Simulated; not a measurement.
# H4Si4Gd2, PBE: a self-consistent calculation at fixed positions

Program: an electronic-structure code (development build), plane waves with its own PAW datasets. The cell is a known structure type with other elements put in, then strained and with its atoms displaced. It was generated, and needn't be a real material.

## Input

Lengths are in Å, energies in eV and positions fractional. Keys for the starting density, mixing and convergence are left out.

```yaml
crystal:
  lattice:
    - [3.830377, -0.00843, 0.05875]
    - [-0.00843, 4.010972, -0.031924]
    - [0.137823, -0.074891, 8.938896]
  atoms:
    - { symbol: H, position: [0.041261, 0.967738, 0.9725] }
    - { symbol: H, position: [0.52207, 0.499319, 0.004478] }
    - { symbol: Si, position: [0.950902, 0.933991, 0.495503] }
    - { symbol: Si, position: [0.475202, 0.543343, 0.514058] }
    - { symbol: H, position: [0.002499, 0.528885, 0.375599] }
    - { symbol: H, position: [0.474384, 0.980505, 0.634004] }
    - { symbol: Si, position: [0.993991, 0.458829, 0.10778] }
    - { symbol: Si, position: [0.496474, 0.981398, 0.842525] }
    - { symbol: Gd, position: [0.026013, 0.529767, 0.74399] }
    - { symbol: Gd, position: [0.50261, 0.011432, 0.248965] }
kpoints:
  mp_grid: { grid: [5, 5, 2], shift: [0.5, 0.0, 0.5] }
magnetization:
  spin_polarized: false
scf:
  occupations: { method: fermi_dirac }
  lower_state_search: "off"
hamiltonian:
  pseudopotentials: { kind: paw }
  xc: pbe
basis:
  ecutwfc: 420
```

## Result

- Free energy: -21254.1324 eV per cell, -2125.4132 eV per atom (its zero depends on the PAW datasets)
- Energy extrapolated to zero smearing: -21253.3654 eV per cell
- Valence electrons: 56
- k-points at the start of the run: 25
- Spin: not polarised

Electrons near each atom are the smooth valence density's integral over a sphere (radii in Å: H 0.66, Si 1.40, Gd 1.40). The spheres may overlap, only waves up to 11 Å⁻¹ are summed, and the values aren't ionic charges.

| Atom | Electrons |
|---|---|
| H 1 | 0.52 |
| H 2 | 0.52 |
| Si 3 | 3.42 |
| Si 4 | 3.42 |
| H 5 | 0.53 |
| H 6 | 0.57 |
| Si 7 | 3.07 |
| Si 8 | 3.22 |
| Gd 9 | 16.06 |
| Gd 10 | 15.89 |

Long-wave Fourier components of the smooth valence density, as its integral over the cell times exp(-iG·r), in electrons:

| h k l | d, Å | Re | Im |
|---|---|---|---|
| 0 0 1 | 8.935 | -2.29 | 1.13 |
| 0 0 2 | 4.467 | -21.9 | -1.36 |
| 0 1 0 | 4.011 | 0.10 | 2.98 |
| 1 0 0 | 3.829 | -0.18 | -1.76 |
| 0 1 -1 | 3.681 | 3.95 | 19.3 |
| 0 1 1 | 3.637 | -3.41 | -22.2 |
| 1 0 1 | 3.559 | 2.25 | 20.2 |
| 1 0 -1 | 3.481 | -2.55 | -20.2 |
| 0 1 -2 | 3.009 | -0.69 | -2.43 |
| 0 0 3 | 2.978 | -0.41 | -0.35 |
| 0 1 2 | 2.961 | -1.29 | 1.41 |
| 1 0 2 | 2.952 | 0.59 | 0.76 |
| 1 0 -2 | 2.864 | 0.95 | 2.34 |
| 1 -1 0 | 2.775 | -19.5 | -0.73 |

This state isn't known to be the ground state.
